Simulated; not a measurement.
# Pd4Yb3Mg4, a composed functional: a self-consistent calculation at fixed positions

Program: an electronic-structure code (development build), plane waves with its own PAW datasets. The cell is a crystal's, with a point defect. It was generated, and needn't be a real material.

## Input

Lengths are in Å, energies in eV and positions fractional. Keys for the starting density, mixing and convergence are left out.

```yaml
crystal:
  lattice:
    - [7.147566, -0.059222, -0.001658]
    - [-0.034985, 4.162335, 0.001327]
    - [-0.001941, 0.00263, 8.670663]
  atoms:
    - { symbol: Pd, position: [0.271739, 0.240944, 0.370916] }
    - { symbol: Pd, position: [0.226028, 0.77504, 0.871766] }
    - { symbol: Pd, position: [0.768066, 0.247015, 0.128357] }
    - { symbol: Pd, position: [0.731865, 0.756527, 0.627721] }
    - { symbol: Yb, position: [0.038949, 0.267819, 0.671131] }
    - { symbol: Yb, position: [0.540492, 0.241114, 0.82768] }
    - { symbol: Yb, position: [0.969428, 0.755391, 0.328551] }
    - { symbol: Mg, position: [0.136019, 0.241738, 0.068671] }
    - { symbol: Mg, position: [0.355633, 0.750553, 0.566742] }
    - { symbol: Mg, position: [0.632084, 0.240953, 0.437903] }
    - { symbol: Mg, position: [0.865634, 0.755564, 0.939059] }
kpoints:
  mp_grid: { grid: [3, 4, 2], shift: [0.5, 0.5, 0.5] }
magnetization:
  spin_polarized: false
scf:
  occupations: { method: fermi_dirac }
  lower_state_search: standard
hamiltonian:
  pseudopotentials: { kind: paw }
  xc: { exchange: r2scan, correlation: pbe }
basis:
  ecutwfc: 500
```

## Result

- Free energy: -77061.6321 eV per cell, -7005.6029 eV per atom (its zero depends on the PAW datasets)
- Energy extrapolated to zero smearing: -77061.4157 eV per cell
- Valence electrons: 184
- k-points at the start of the run: 12
- Spin: not polarised

Electrons near each atom are the smooth valence density's integral over a sphere (radii in Å: Pd 1.40, Yb 1.40, Mg 1.40). The spheres may overlap, only waves up to 11 Å⁻¹ are summed, and the values aren't ionic charges.

| Atom | Electrons |
|---|---|
| Pd 1 | 17.31 |
| Pd 2 | 17.35 |
| Pd 3 | 17.28 |
| Pd 4 | 17.37 |
| Yb 5 | 22.00 |
| Yb 6 | 21.98 |
| Yb 7 | 21.99 |
| Mg 8 | 8.99 |
| Mg 9 | 9.04 |
| Mg 10 | 8.99 |
| Mg 11 | 9.05 |

Long-wave Fourier components of the smooth valence density, as its integral over the cell times exp(-iG·r), in electrons:

| h k l | d, Å | Re | Im |
|---|---|---|---|
| 0 0 1 | 8.671 | -10.9 | 19.7 |
| 1 0 0 | 7.147 | 22.2 | 4.00 |
| 1 0 -1 | 5.516 | -5.63 | 20.9 |
| 1 0 1 | 5.514 | 1.07 | -14.3 |
| 0 0 2 | 4.335 | -12.3 | 15.1 |
| 0 1 0 | 4.162 | 4.72 | -19.1 |
| 0 1 1 | 3.753 | -0.73 | -8.99 |
| 0 1 -1 | 3.751 | 4.91 | -8.05 |
| 1 0 -2 | 3.707 | -35.5 | 13.1 |
| 1 0 2 | 3.706 | 16.5 | -16.1 |
| 1 -1 0 | 3.623 | 1.19 | -19.9 |
| 2 0 0 | 3.573 | -7.28 | -11.0 |
| 1 1 0 | 3.571 | -5.19 | 17.8 |
| 1 -1 -1 | 3.344 | -4.03 | -2.90 |

This state isn't known to be the ground state.
